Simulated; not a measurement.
# Tb2P2O8, PBE +U: a self-consistent calculation at fixed positions

Program: an electronic-structure code (development build), plane waves with its own PAW datasets. The cell is a known structure type with other elements put in, at an estimated volume. It was generated, and needn't be a real material.

## Input

Lengths are in Å, energies in eV and positions fractional. Keys for the starting density, mixing and convergence are left out.

```yaml
crystal:
  lattice:
    - [-3.511818, 3.511818, 3.070985]
    - [3.511818, -3.511818, 3.070985]
    - [3.511818, 3.511818, -3.070985]
  atoms:
    - { symbol: Tb, position: [0.875, 0.125, 0.75] }
    - { symbol: Tb, position: [0.125, 0.875, 0.25] }
    - { symbol: P, position: [0.625, 0.375, 0.25] }
    - { symbol: P, position: [0.375, 0.625, 0.75] }
    - { symbol: O, position: [0.2922, 0.2162, 0.076] }
    - { symbol: O, position: [0.2162, 0.6402, 0.924] }
    - { symbol: O, position: [0.6402, 0.2162, 0.424] }
    - { symbol: O, position: [0.2162, 0.2922, 0.576] }
    - { symbol: O, position: [0.7078, 0.7838, 0.924] }
    - { symbol: O, position: [0.7838, 0.7078, 0.424] }
    - { symbol: O, position: [0.3598, 0.7838, 0.576] }
    - { symbol: O, position: [0.7838, 0.3598, 0.076] }
kpoints:
  mp_grid: { grid: [4, 4, 4], shift: [0.0, 0.0, 0.0] }
magnetization:
  spin_polarized: false
scf:
  occupations: { method: methfessel_paxton, width: 0.0123 }
hamiltonian:
  pseudopotentials: { kind: paw }
  xc: pbe
  hubbard:
    projectors: all-electron-ortho-atomic
    sites: [{ species: Tb, l: f, u: 5.18, j: 0.5 }]
basis:
  ecutwfc: 420
```

## Result

- Free energy: -25941.9420 eV per cell, -2161.8285 eV per atom (its zero depends on the PAW datasets)
- Energy extrapolated to zero smearing: -25941.9420 eV per cell
- Valence electrons: 96
- k-points at the start of the run: 36 (the crystal's symmetry wasn't imposed)
- Spin: not polarised

Electrons near each atom are the smooth valence density's integral over a sphere (radii in Å: Tb 1.40, P 1.39, O 0.95). The spheres may overlap, only waves up to 11 Å⁻¹ are summed, and the values aren't ionic charges.

| Atom | Electrons |
|---|---|
| Tb 1 | 16.69 |
| Tb 2 | 16.69 |
| P 3 | 9.28 |
| P 4 | 9.28 |
| O 5 | 5.89 |
| O 6 | 5.89 |
| O 7 | 5.89 |
| O 8 | 5.89 |
| O 9 | 5.89 |
| O 10 | 5.89 |
| O 11 | 5.89 |
| O 12 | 5.89 |

Eigenvalues of the Hubbard occupation matrices (for one spin):

- Tb 1 4f: 0.01 0.02 0.02 1.00 1.00 1.00 1.00
- Tb 2 4f: 0.01 0.02 0.02 1.00 1.00 1.00 1.00

Long-wave Fourier components of the smooth valence density, as its integral over the cell times exp(-iG·r), in electrons:

| h k l | d, Å | Re | Im |
|---|---|---|---|
| 1 0 -1 | 4.623 | 11.5 | 0.01 |
| 0 1 0 | 4.623 | 11.5 | -0.01 |
| 0 1 -1 | 4.623 | -11.5 | 0.01 |
| 1 0 0 | 4.623 | 11.5 | 0.01 |
| 1 -1 1 | 3.512 | -37.9 | -0.02 |
| 1 -1 -1 | 3.512 | 37.9 | 0.03 |
| 0 1 1 | 2.797 | 3.79 | -0.01 |
| 0 1 -2 | 2.797 | -3.80 | 0.00 |
| 1 0 1 | 2.797 | -3.80 | 0.00 |
| 1 0 -2 | 2.797 | -3.79 | -0.01 |
| 1 -2 0 | 2.797 | -3.79 | -0.03 |
| 1 -2 1 | 2.797 | -3.79 | -0.02 |
| 2 -1 0 | 2.797 | -3.79 | -0.02 |
| 2 -1 -1 | 2.797 | 3.79 | 0.03 |

This state isn't known to be the ground state.
